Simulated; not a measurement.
# ZnAgF3, PBE: a self-consistent calculation at fixed positions

Program: an electronic-structure code (development build), plane waves with its own PAW datasets. The cell is strained, with displaced atoms. It was generated, and needn't be a real material.

## Input

Lengths are in Å, energies in eV and positions fractional. Keys for the starting density, mixing and convergence are left out.

```yaml
crystal:
  lattice:
    - [3.955705, 0.070059, -0.011237]
    - [0.070059, 3.875357, -0.012929]
    - [-0.011237, -0.012929, 3.782408]
  atoms:
    - { symbol: Zn, position: [0.481884, 0.475664, 0.479994] }
    - { symbol: Ag, position: [0.008483, 0.043915, 0.973369] }
    - { symbol: F, position: [0.499248, 0.497241, 0.981354] }
    - { symbol: F, position: [0.985613, 0.503602, 0.51546] }
    - { symbol: F, position: [0.471052, 0.980525, 0.502841] }
kpoints:
  mp_grid: { grid: [5, 5, 5], shift: [0.0, 0.5, 0.5] }
magnetization:
  spin_polarized: false
scf:
  occupations: { method: fermi_dirac }
  lower_state_search: "off"
hamiltonian:
  pseudopotentials: { kind: paw }
  xc: pbe
basis:
  ecutwfc: 420
```

## Result

- Free energy: -13334.3986 eV per cell, -2666.8797 eV per atom (its zero depends on the PAW datasets)
- Energy extrapolated to zero smearing: -13334.3986 eV per cell
- Valence electrons: 52
- k-points at the start of the run: 63
- Spin: not polarised

Electrons near each atom are the smooth valence density's integral over a sphere (radii in Å: Zn 1.40, Ag 1.40, F 0.96). The spheres may overlap, only waves up to 11 Å⁻¹ are summed, and the values aren't ionic charges.

| Atom | Electrons |
|---|---|
| Zn 1 | 12.32 |
| Ag 2 | 17.77 |
| F 3 | 6.76 |
| F 4 | 6.73 |
| F 5 | 6.74 |

Long-wave Fourier components of the smooth valence density, as its integral over the cell times exp(-iG·r), in electrons:

| h k l | d, Å | Re | Im |
|---|---|---|---|
| 1 0 0 | 3.954 | -0.67 | -2.45 |
| 0 1 0 | 3.873 | -1.30 | -4.66 |
| 0 0 1 | 3.782 | -0.99 | 2.64 |
| 1 1 0 | 2.818 | 14.3 | -3.61 |
| 1 0 -1 | 2.741 | 14.4 | -2.05 |
| 1 0 1 | 2.725 | 14.3 | 3.49 |
| 1 -1 0 | 2.719 | 14.3 | 1.33 |
| 0 1 -1 | 2.715 | 13.5 | -4.66 |
| 0 1 1 | 2.697 | 14.1 | -0.93 |
| 1 1 -1 | 2.269 | 14.9 | -4.00 |
| 1 1 1 | 2.250 | 16.4 | -2.55 |
| 1 -1 1 | 2.208 | 15.1 | 3.78 |
| 1 -1 -1 | 2.207 | 15.8 | 2.38 |
| 2 0 0 | 1.977 | 26.1 | 2.71 |

This state isn't known to be the ground state.
